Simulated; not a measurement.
# US, PBE: a self-consistent calculation at fixed positions

Program: an electronic-structure code (development build), plane waves with its own PAW datasets. The cell is a known structure type with other elements put in, at an estimated volume. It was generated, and needn't be a real material.

## Input

Lengths are in Å, energies in eV and positions fractional. Keys for the starting density, mixing and convergence are left out.

```yaml
crystal:
  lattice:
    - [0.0, 2.802378, 2.802378]
    - [2.802378, 0.0, 2.802378]
    - [2.802378, 2.802378, 0.0]
  atoms:
    - { symbol: U, position: [0.0, 0.0, 0.0] }
    - { symbol: S, position: [0.25, 0.25, 0.25] }
kpoints:
  mp_grid: { grid: [6, 6, 6], shift: [0.0, 0.0, 0.0] }
magnetization:
  spin_polarized: false
scf:
  occupations: { method: gaussian, width: 0.1713 }
  lower_state_search: "off"
hamiltonian:
  pseudopotentials: { kind: paw }
  xc: pbe
basis:
  ecutwfc: 420
```

## Result

- Free energy: -14992.4112 eV per cell, -7496.2056 eV per atom (its zero depends on the PAW datasets)
- Energy extrapolated to zero smearing: -14992.3357 eV per cell
- Valence electrons: 20
- k-points at the start of the run: 16
- Spin: not polarised

Electrons near each atom are the smooth valence density's integral over a sphere (radii in Å: U 1.40, S 1.32). The spheres may overlap, only waves up to 11 Å⁻¹ are summed, and the values aren't ionic charges.

| Atom | Electrons |
|---|---|
| U 1 | 11.28 |
| S 2 | 6.14 |

Long-wave Fourier components of the smooth valence density, as the integral over the cell of the density times exp(-iG·r), in electrons:

| h k l | d, Å | Re | Im |
|---|---|---|---|
| 0 0 1 | 3.236 | 6.15 | -2.95 |
| 0 1 0 | 3.236 | 6.15 | -2.95 |
| 1 0 0 | 3.236 | 6.15 | -2.95 |
| 1 1 1 | 3.236 | 6.15 | 2.95 |
| 0 1 1 | 2.802 | 2.42 | 0.00 |
| 1 0 1 | 2.802 | 2.42 | 0.00 |
| 1 1 0 | 2.802 | 2.42 | 0.00 |
| 0 1 -1 | 1.982 | 2.80 | 0.00 |
| 1 0 -1 | 1.982 | 2.80 | 0.00 |
| 1 1 2 | 1.982 | 2.80 | 0.00 |
| 1 2 1 | 1.982 | 2.80 | 0.00 |
| 1 -1 0 | 1.982 | 2.80 | 0.00 |
| 2 1 1 | 1.982 | 2.80 | 0.00 |
| 0 1 2 | 1.690 | 0.82 | 0.20 |

This state isn't known to be the ground state.
